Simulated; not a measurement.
# SrAs4Rh6, PBE: a self-consistent calculation at fixed positions

Program: an electronic-structure code (development build), plane waves with its own PAW datasets. The cell is strained, with displaced atoms. It was generated, and needn't be a real material.

## Input

Lengths are in Å, energies in eV and positions fractional. Keys for the starting density, mixing and convergence are left out.

```yaml
crystal:
  lattice:
    - [7.281781, 0.017378, -0.004184]
    - [-3.625841, 6.30464, 0.009726]
    - [-0.002217, 0.004671, 3.857144]
  atoms:
    - { symbol: Sr, position: [0.986116, 0.982682, 0.005985] }
    - { symbol: As, position: [0.805106, 0.159138, 0.542867] }
    - { symbol: As, position: [0.38833, 0.202098, 0.559296] }
    - { symbol: As, position: [0.812455, 0.607822, 0.445104] }
    - { symbol: Rh, position: [0.519562, 0.47993, 0.039813] }
    - { symbol: Rh, position: [0.931206, 0.459043, 0.899961] }
    - { symbol: Rh, position: [0.511034, 0.045088, 0.93958] }
    - { symbol: As, position: [0.34659, 0.647697, 0.939559] }
    - { symbol: Rh, position: [0.1914, 0.812634, 0.458115] }
    - { symbol: Rh, position: [0.605008, 0.786769, 0.483873] }
    - { symbol: Rh, position: [0.202659, 0.400566, 0.45831] }
kpoints:
  mp_grid: { grid: [3, 3, 5], shift: [0.5, 0.0, 0.0] }
magnetization:
  spin_polarized: false
scf:
  occupations: { method: fermi_dirac }
  lower_state_search: "off"
hamiltonian:
  pseudopotentials: { kind: paw }
  xc: pbe
basis:
  ecutwfc: 420
```

## Result

- Free energy: -61390.4371 eV per cell, -5580.9488 eV per atom (its zero depends on the PAW datasets)
- Energy extrapolated to zero smearing: -61390.3413 eV per cell
- Valence electrons: 172
- k-points at the start of the run: 23
- Spin: not polarised

Electrons near each atom are the smooth valence density's integral over a sphere (radii in Å: Sr 1.40, As 1.40, Rh 1.40). The spheres may overlap, only waves up to 11 Å⁻¹ are summed, and the values aren't ionic charges.

| Atom | Electrons |
|---|---|
| Sr 1 | 8.25 |
| As 2 | 14.48 |
| As 3 | 14.45 |
| As 4 | 14.49 |
| Rh 5 | 16.66 |
| Rh 6 | 16.35 |
| Rh 7 | 16.41 |
| As 8 | 14.82 |
| Rh 9 | 16.35 |
| Rh 10 | 16.59 |
| Rh 11 | 16.49 |

Long-wave Fourier components of the smooth valence density, as its integral over the cell times exp(-iG·r), in electrons:

| h k l | d, Å | Re | Im |
|---|---|---|---|
| 1 0 0 | 6.321 | -18.6 | -4.04 |
| 0 1 0 | 6.313 | -17.4 | 5.83 |
| 1 -1 0 | 6.295 | -10.2 | 6.04 |
| 0 0 1 | 3.857 | -18.9 | 8.59 |
| 1 1 0 | 3.651 | -7.38 | 0.52 |
| 2 -1 0 | 3.641 | -12.3 | -3.96 |
| 1 -2 0 | 3.636 | -12.2 | -4.74 |
| 0 1 1 | 3.295 | 0.72 | 2.83 |
| 1 0 1 | 3.293 | -13.2 | -2.22 |
| 1 0 -1 | 3.292 | -10.5 | 2.01 |
| 1 -1 -1 | 3.292 | -4.86 | 15.5 |
| 0 1 -1 | 3.288 | -19.1 | -5.77 |
| 1 -1 1 | 3.286 | -10.2 | -15.7 |
| 2 0 0 | 3.160 | 2.00 | 14.3 |

This state isn't known to be the ground state.
